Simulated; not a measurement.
# O8Bi4Li4, PBE: a self-consistent calculation at fixed positions

Program: an electronic-structure code (development build), plane waves with its own PAW datasets. The cell is strained, with displaced atoms. It was generated, and needn't be a real material.

## Input

Lengths are in Å, energies in eV and positions fractional. Keys for the starting density, mixing and convergence are left out.

```yaml
crystal:
  lattice:
    - [-0.061657, -0.007077, 5.008504]
    - [-0.025463, -5.127845, 0.007377]
    - [8.917524, 2.61157, -2.619277]
  atoms:
    - { symbol: O, position: [0.085595, 0.356929, 0.165526] }
    - { symbol: O, position: [0.936613, 0.654372, 0.846789] }
    - { symbol: O, position: [0.605704, 0.901006, 0.192696] }
    - { symbol: O, position: [0.418835, 0.148034, 0.817573] }
    - { symbol: O, position: [0.214137, 0.941039, 0.435543] }
    - { symbol: O, position: [0.787192, 0.98047, 0.601633] }
    - { symbol: O, position: [0.69759, 0.481628, 0.404516] }
    - { symbol: O, position: [0.336072, 0.513328, 0.572071] }
    - { symbol: Bi, position: [0.128878, 0.856254, 0.208585] }
    - { symbol: Bi, position: [0.954841, 0.158777, 0.856351] }
    - { symbol: Bi, position: [0.553512, 0.345494, 0.167373] }
    - { symbol: Bi, position: [0.438576, 0.726501, 0.867543] }
    - { symbol: Li, position: [0.490929, 0.251457, 0.519716] }
    - { symbol: Li, position: [0.937744, 0.789826, 0.502065] }
    - { symbol: Li, position: [0.512253, 0.754673, 0.488785] }
    - { symbol: Li, position: [0.041824, 0.261867, 0.490464] }
kpoints:
  mp_grid: { grid: [4, 4, 2], shift: [0.5, 0.0, 0.5] }
magnetization:
  spin_polarized: false
scf:
  occupations: { method: fermi_dirac }
  lower_state_search: "off"
hamiltonian:
  pseudopotentials: { kind: paw }
  xc: pbe
basis:
  ecutwfc: 420
```

## Result

- Free energy: -54942.6912 eV per cell, -3433.9182 eV per atom (its zero depends on the PAW datasets)
- Energy extrapolated to zero smearing: -54942.6731 eV per cell
- Valence electrons: 120
- k-points at the start of the run: 16
- Spin: not polarised

Electrons near each atom are the smooth valence density's integral over a sphere (radii in Å: O 0.95, Bi 1.40, Li 1.40). The spheres may overlap, only waves up to 11 Å⁻¹ are summed, and the values aren't ionic charges.

| Atom | Electrons |
|---|---|
| O 1 | 5.53 |
| O 2 | 5.48 |
| O 3 | 5.52 |
| O 4 | 5.49 |
| O 5 | 5.72 |
| O 6 | 5.68 |
| O 7 | 5.64 |
| O 8 | 5.60 |
| Bi 9 | 12.75 |
| Bi 10 | 12.57 |
| Bi 11 | 12.74 |
| Bi 12 | 12.53 |
| Li 13 | 4.50 |
| Li 14 | 5.16 |
| Li 15 | 5.02 |
| Li 16 | 3.72 |

Long-wave Fourier components of the smooth valence density, as the integral over the cell of the density times exp(-iG·r), in electrons:

| h k l | d, Å | Re | Im |
|---|---|---|---|
| 0 0 1 | 8.872 | 7.19 | -4.03 |
| 0 1 -1 | 4.939 | 1.32 | -6.80 |
| 0 1 0 | 4.913 | 6.29 | 2.75 |
| 1 0 -1 | 4.851 | 3.21 | -3.03 |
| 1 0 0 | 4.788 | -4.17 | -4.62 |
| 0 0 2 | 4.436 | -10.3 | 6.52 |
| 0 1 -2 | 3.893 | 1.56 | -1.93 |
| 1 0 -2 | 3.869 | -2.08 | -3.96 |
| 0 1 1 | 3.856 | -0.07 | 0.11 |
| 1 0 1 | 3.776 | -1.79 | 0.81 |
| 1 1 -1 | 3.587 | -2.26 | 1.11 |
| 1 -1 0 | 3.578 | 4.09 | -0.61 |
| 1 1 -2 | 3.355 | -28.0 | -4.72 |
| 1 -1 -1 | 3.331 | 14.4 | 2.31 |

This state isn't known to be the ground state.
